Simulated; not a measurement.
# Cr2CaSb2, r2SCANh: a self-consistent calculation at fixed positions

Program: an electronic-structure code (development build), plane waves with its own PAW datasets. The cell is a known structure type with other elements put in, at an estimated volume. It was generated, and needn't be a real material.

## Input

Lengths are in Å, energies in eV and positions fractional. Keys for the starting density, mixing and convergence are left out.

```yaml
crystal:
  lattice:
    - [4.357079, 0.0, 0.0]
    - [-2.178539, 3.773342, 0.0]
    - [0.0, 0.0, 7.322953]
  atoms:
    - { symbol: Cr, position: [0.3333, 0.6667, 0.6307], spin: 3.0 }
    - { symbol: Cr, position: [0.6667, 0.3333, 0.3693], spin: 3.0 }
    - { symbol: Ca, position: [0.0, 0.0, 0.0] }
    - { symbol: Sb, position: [0.3333, 0.6667, 0.2571] }
    - { symbol: Sb, position: [0.6667, 0.3333, 0.7429] }
kpoints:
  mp_grid: { grid: [3, 3, 2], shift: [0, 0, 0] }
magnetization:
  spin_polarized: true
scf:
  occupations: { method: fermi_dirac }
hamiltonian:
  pseudopotentials: { kind: paw }
  xc: r2scanh
basis:
  ecutwfc: 500
```

## Result

The hybrid ran on the mesh above. Its free energy and density were then corrected to a 5×5×3 mesh, by adding the change that an r2SCAN run showed between the two meshes.

- Free energy: -21586.0025 eV per cell, -4317.2005 eV per atom (its zero depends on the PAW datasets)
- Valence electrons: 68
- k-points at the start of the run: 8
- Spin: collinear
- Total spin moment of the cell: about 8.0 μB

Electrons near each atom are the smooth valence density's integral over a sphere (radii in Å: Cr 1.40, Ca 1.40, Sb 1.40). The spheres may overlap, only waves up to 11 Å⁻¹ are summed, and the values aren't ionic charges. The spin moments are the program's own, from other spheres that don't overlap.

| Atom | Electrons | Spin moment, μB |
|---|---|---|
| Cr 1 | 13.17 | 3.71 |
| Cr 2 | 13.17 | 3.71 |
| Ca 3 | 8.43 | 0.00 |
| Sb 4 | 13.42 | -0.17 |
| Sb 5 | 13.42 | -0.17 |

Long-wave Fourier components of the smooth valence density, as its integral over the cell times exp(-iG·r), in electrons:

| h k l | d, Å | Re | Im |
|---|---|---|---|
| 0 0 1 | 7.323 | -10.1 | 0.00 |
| 0 1 0 | 3.773 | -14.6 | 0.00 |
| 1 0 0 | 3.773 | -14.6 | 0.00 |
| 1 -1 0 | 3.773 | -14.7 | 0.00 |
| 0 0 2 | 3.662 | -15.7 | 0.00 |
| 0 1 1 | 3.354 | 17.4 | 0.00 |
| 0 1 -1 | 3.354 | 9.19 | 0.00 |
| 1 0 1 | 3.354 | 9.19 | 0.00 |
| 1 0 -1 | 3.354 | 17.4 | 0.00 |
| 1 -1 1 | 3.354 | 17.4 | 0.00 |
| 1 -1 -1 | 3.354 | 9.20 | 0.00 |
| 0 1 2 | 2.628 | 27.0 | 0.00 |
| 0 1 -2 | 2.628 | -0.15 | 0.00 |
| 1 0 2 | 2.628 | -0.15 | 0.00 |

This state isn't known to be the ground state.
